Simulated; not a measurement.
# AuF6Rb2, PBEsol: a self-consistent calculation at fixed positions

Program: an electronic-structure code (development build), plane waves with its own PAW datasets. The cell is a known structure type with other elements put in, then strained and with its atoms displaced. It was generated, and needn't be a real material.

## Input

Lengths are in Å, energies in eV and positions fractional. Keys for the starting density, mixing and convergence are left out.

```yaml
crystal:
  lattice:
    - [-0.001233, 4.327796, 4.329905]
    - [4.32622, 0.000932, 4.327741]
    - [4.331858, 4.33127, -0.004706]
  atoms:
    - { symbol: Au, position: [0.001613, 0.991736, 0.99238] }
    - { symbol: F, position: [0.790498, 0.198226, 0.210095] }
    - { symbol: F, position: [0.218101, 0.773536, 0.220543] }
    - { symbol: F, position: [0.20187, 0.794286, 0.781319] }
    - { symbol: F, position: [0.785988, 0.210234, 0.803735] }
    - { symbol: F, position: [0.222263, 0.21378, 0.767093] }
    - { symbol: F, position: [0.770846, 0.796009, 0.210624] }
    - { symbol: Rb, position: [0.257782, 0.239712, 0.24857] }
    - { symbol: Rb, position: [0.730194, 0.760389, 0.75841] }
kpoints:
  mp_grid: { grid: [4, 4, 4], shift: [0.0, 0.0, 0.5] }
magnetization:
  spin_polarized: false
scf:
  occupations: { method: gaussian, width: 0.1069 }
  lower_state_search: "off"
hamiltonian:
  pseudopotentials: { kind: paw }
  xc: pbesol
basis:
  ecutwfc: 420
```

## Result

- Free energy: -24241.1665 eV per cell, -2693.4629 eV per atom (its zero depends on the PAW datasets)
- Energy extrapolated to zero smearing: -24241.1454 eV per cell
- Valence electrons: 79
- k-points at the start of the run: 32
- Spin: not polarised

Electrons near each atom are the smooth valence density's integral over a sphere (radii in Å: Au 1.40, F 0.96, Rb 1.40). The spheres may overlap, only waves up to 11 Å⁻¹ are summed, and the values aren't ionic charges.

| Atom | Electrons |
|---|---|
| Au 1 | 19.85 |
| F 2 | 6.76 |
| F 3 | 6.71 |
| F 4 | 6.82 |
| F 5 | 6.85 |
| F 6 | 6.73 |
| F 7 | 6.78 |
| Rb 8 | 7.44 |
| Rb 9 | 7.44 |

Long-wave Fourier components of the smooth valence density, as its integral over the cell times exp(-iG·r), in electrons:

| h k l | d, Å | Re | Im |
|---|---|---|---|
| 0 0 1 | 5.005 | 24.2 | 0.66 |
| 1 0 0 | 5.000 | 22.4 | -0.15 |
| 1 1 1 | 4.998 | 24.8 | 1.57 |
| 0 1 0 | 4.997 | 25.8 | 0.92 |
| 1 1 0 | 4.331 | 16.1 | 1.33 |
| 0 1 1 | 4.330 | 16.9 | 1.33 |
| 1 0 1 | 4.329 | 16.6 | 3.13 |
| 1 0 -1 | 3.064 | 11.0 | 1.06 |
| 1 1 2 | 3.063 | 11.8 | 3.06 |
| 0 1 -1 | 3.063 | 11.3 | -0.04 |
| 2 1 1 | 3.061 | 11.1 | 2.09 |
| 1 -1 0 | 3.060 | 11.7 | 0.80 |
| 1 2 1 | 3.060 | 11.9 | 0.69 |
| 1 1 -1 | 2.613 | 8.53 | 0.68 |

This state isn't known to be the ground state.
